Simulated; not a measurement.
# EuB6, r2SCAN: a self-consistent calculation at fixed positions

Program: an electronic-structure code (development build), plane waves with its own PAW datasets. The cell is a known structure type with other elements put in, at an estimated volume. It was generated, and needn't be a real material.

## Input

Lengths are in Å, energies in eV and positions fractional. Keys for the starting density, mixing and convergence are left out.

```yaml
crystal:
  lattice:
    - [4.14631204, 0.0, 0.0]
    - [0.0, 4.14631204, 0.0]
    - [0.0, 0.0, 4.14631204]
  atoms:
    - { symbol: Eu, position: [0.5, 0.5, 0.5] }
    - { symbol: B, position: [0.0, 0.0, 0.3019] }
    - { symbol: B, position: [0.0, 0.0, 0.6981] }
    - { symbol: B, position: [0.3019, 0.0, 0.0] }
    - { symbol: B, position: [0.6981, 0.0, 0.0] }
    - { symbol: B, position: [0.0, 0.3019, 0.0] }
    - { symbol: B, position: [0.0, 0.6981, 0.0] }
kpoints:
  mp_grid: { grid: [4, 4, 4], shift: [0.0, 0.0, 0.0] }
magnetization:
  spin_polarized: false
scf:
  occupations: { method: fermi_dirac }
  lower_state_search: standard
hamiltonian:
  pseudopotentials: { kind: paw }
  xc: r2scan
basis:
  ecutwfc: 500
```

## Result

- Free energy: -9716.0137 eV per cell, -1388.0020 eV per atom (its zero depends on the PAW datasets)
- Energy extrapolated to zero smearing: -9715.9498 eV per cell
- Valence electrons: 35
- k-points at the start of the run: 36 (the crystal's symmetry wasn't imposed)
- Spin: not polarised

Electrons near each atom are the smooth valence density's integral over a sphere (radii in Å: Eu 1.40, B 1.15). The spheres may overlap, only waves up to 11 Å⁻¹ are summed, and the values aren't ionic charges.

| Atom | Electrons |
|---|---|
| Eu 1 | 14.67 |
| B 2 | 3.58 |
| B 3 | 3.58 |
| B 4 | 3.58 |
| B 5 | 3.58 |
| B 6 | 3.58 |
| B 7 | 3.58 |

Long-wave Fourier components of the smooth valence density, as its integral over the cell times exp(-iG·r), in electrons:

| h k l | d, Å | Re | Im |
|---|---|---|---|
| 0 0 1 | 4.146 | -5.25 | 0.00 |
| 0 1 0 | 4.146 | -5.25 | 0.00 |
| 1 0 0 | 4.146 | -5.25 | 0.00 |
| 0 1 1 | 2.932 | 10.4 | 0.00 |
| 0 1 -1 | 2.932 | 10.4 | 0.00 |
| 1 0 1 | 2.932 | 10.4 | 0.00 |
| 1 0 -1 | 2.932 | 10.4 | 0.00 |
| 1 1 0 | 2.932 | 10.4 | 0.00 |
| 1 -1 0 | 2.932 | 10.4 | 0.00 |
| 1 1 1 | 2.394 | -9.54 | 0.00 |
| 1 1 -1 | 2.394 | -9.54 | 0.00 |
| 1 -1 1 | 2.394 | -9.54 | 0.00 |
| 1 -1 -1 | 2.394 | -9.54 | 0.00 |
| 0 0 2 | 2.073 | 7.75 | 0.00 |

This state isn't known to be the ground state.
